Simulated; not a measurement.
# Si4Ba2, PBE: a self-consistent calculation at fixed positions

Program: an electronic-structure code (development build), plane waves with its own PAW datasets. The cell is strained, with displaced atoms. It was generated, and needn't be a real material.

## Input

Lengths are in Å, energies in eV and positions fractional. Keys for the starting density, mixing and convergence are left out.

```yaml
crystal:
  lattice:
    - [6.690126, 3.868738, 0.062201]
    - [-2.232429, 3.872872, 0.015562]
    - [0.025657, 0.034584, 4.902354]
  atoms:
    - { symbol: Si, position: [0.170895, 0.506197, 0.511295] }
    - { symbol: Si, position: [0.677291, 0.037308, 0.489796] }
    - { symbol: Si, position: [0.336734, 0.990707, 0.441696] }
    - { symbol: Si, position: [0.813815, 0.497554, 0.522627] }
    - { symbol: Ba, position: [0.018736, 0.016699, 0.036432] }
    - { symbol: Ba, position: [0.49222, 0.479144, 0.969329] }
kpoints:
  mp_grid: { grid: [3, 4, 4], shift: [0.0, 0.0, 0.5] }
magnetization:
  spin_polarized: false
scf:
  occupations: { method: fermi_dirac }
  lower_state_search: "off"
hamiltonian:
  pseudopotentials: { kind: paw }
  xc: pbe
basis:
  ecutwfc: 420
```

## Result

- Free energy: -14443.8042 eV per cell, -2407.3007 eV per atom (its zero depends on the PAW datasets)
- Energy extrapolated to zero smearing: -14443.7484 eV per cell
- Valence electrons: 36
- k-points at the start of the run: 24
- Spin: not polarised

Electrons near each atom are the smooth valence density's integral over a sphere (radii in Å: Si 1.40, Ba 1.40). The spheres may overlap, only waves up to 11 Å⁻¹ are summed, and the values aren't ionic charges.

| Atom | Electrons |
|---|---|
| Si 1 | 3.10 |
| Si 2 | 3.20 |
| Si 3 | 3.13 |
| Si 4 | 3.17 |
| Ba 5 | 7.38 |
| Ba 6 | 7.39 |

Long-wave Fourier components of the smooth valence density, as its integral over the cell times exp(-iG·r), in electrons:

| h k l | d, Å | Re | Im |
|---|---|---|---|
| 1 0 0 | 7.727 | -0.36 | -1.10 |
| 0 0 1 | 4.902 | 2.64 | -0.76 |
| 0 1 0 | 4.470 | -0.08 | -1.76 |
| 1 0 1 | 4.170 | -0.72 | -2.81 |
| 1 0 -1 | 4.109 | 0.82 | 0.46 |
| 1 1 0 | 3.872 | 7.00 | -0.08 |
| 1 -1 0 | 3.867 | 5.95 | -0.67 |
| 2 0 0 | 3.864 | 5.39 | -0.74 |
| 0 1 1 | 3.314 | 0.12 | -3.30 |
| 0 1 -1 | 3.292 | 0.09 | 1.90 |
| 1 1 1 | 3.059 | 7.83 | -0.27 |
| 2 0 1 | 3.058 | 9.35 | -0.37 |
| 1 -1 1 | 3.039 | 8.90 | -0.22 |
| 1 -1 -1 | 3.033 | 9.19 | -0.32 |

This state isn't known to be the ground state.
